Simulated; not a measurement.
# CuC2N2S2, PBEsol with spin-orbit coupling: a self-consistent calculation at fixed positions

Program: an electronic-structure code (development build), plane waves with its own PAW datasets. The cell is strained, with displaced atoms. It was generated, and needn't be a real material.

## Input

Lengths are in Å, energies in eV and positions fractional. Keys for the starting density, mixing and convergence are left out.

```yaml
crystal:
  lattice:
    - [4.002741, -0.014151, -0.000741]
    - [1.678574, 5.261647, 0.022558]
    - [0.527683, 1.146543, 6.069026]
  atoms:
    - { symbol: Cu, position: [0.000654, 0.003778, 0.994678], spin: 1, spin_axis: [0.08513, 0.18496, 0.97905] }
    - { symbol: C, position: [0.215792, 0.519495, 0.794596] }
    - { symbol: C, position: [0.763178, 0.477142, 0.221895] }
    - { symbol: "N", position: [0.830983, 0.279861, 0.156976] }
    - { symbol: "N", position: [0.139589, 0.722278, 0.844554] }
    - { symbol: S, position: [0.3211, 0.225808, 0.709366] }
    - { symbol: S, position: [0.688064, 0.763193, 0.280572] }
kpoints:
  mp_grid: { grid: [5, 4, 3], shift: [0.0, 0.0, 0.5] }
magnetization:
  noncollinear: true
  spin_orbit: true
scf:
  occupations: { method: fermi_dirac, width: 0.1365 }
hamiltonian:
  pseudopotentials: { kind: paw_fr }
  xc: pbesol
basis:
  ecutwfc: 420
```

## Result

- Free energy: -9606.8942 eV per cell, -1372.4135 eV per atom (its zero depends on the PAW datasets)
- Energy extrapolated to zero smearing: -9606.8092 eV per cell
- Valence electrons: 49
- k-points at the start of the run: 60
- Spin: spinor wavefunctions
- Total spin moment of the cell: about (0.0, 0.0, 0.1) μB

Electrons near each atom are the smooth valence density's integral over a sphere (radii in Å: Cu 1.40, C 1.06, N 1.02, S 1.32). The spheres may overlap, only waves up to 11 Å⁻¹ are summed, and the values aren't ionic charges. The spin moments are the program's own, under a smooth weight round each atom that overlaps its neighbours', so an atom can show some of a neighbour's spin and they needn't add up to the total.

| Atom | Electrons | Spin moment (x, y, z), μB |
|---|---|---|
| Cu 1 | 18.78 | 0.00, 0.01, 0.04 |
| C 2 | 4.71 | 0.00, 0.00, 0.00 |
| C 3 | 4.80 | 0.00, 0.00, 0.00 |
| N 4 | 5.30 | 0.00, 0.00, 0.01 |
| N 5 | 5.35 | 0.00, 0.00, 0.01 |
| S 6 | 5.43 | 0.00, 0.00, 0.01 |
| S 7 | 5.61 | 0.00, 0.00, 0.01 |

Long-wave Fourier components of the smooth valence density, as the integral over the cell of the density times exp(-iG·r), in electrons:

| h k l | d, Å | Re | Im |
|---|---|---|---|
| 0 0 1 | 6.064 | 22.0 | 0.40 |
| 0 1 0 | 5.171 | 10.2 | -0.43 |
| 0 1 1 | 4.366 | 14.3 | 0.84 |
| 1 0 0 | 3.817 | 18.2 | 0.50 |
| 1 1 0 | 3.613 | 14.5 | -0.04 |
| 0 1 -1 | 3.610 | 13.9 | -0.97 |
| 1 1 1 | 3.341 | 8.45 | -0.15 |
| 1 0 1 | 3.265 | 32.3 | 1.16 |
| 1 0 -1 | 3.196 | 3.37 | -1.06 |
| 0 0 2 | 3.032 | 3.32 | 1.13 |
| 1 1 -1 | 2.911 | 27.1 | 0.14 |
| 0 1 2 | 2.864 | 9.71 | 0.17 |
| 1 -1 0 | 2.717 | 10.8 | -0.58 |
| 0 2 0 | 2.586 | 7.58 | -0.80 |

This state isn't known to be the ground state.
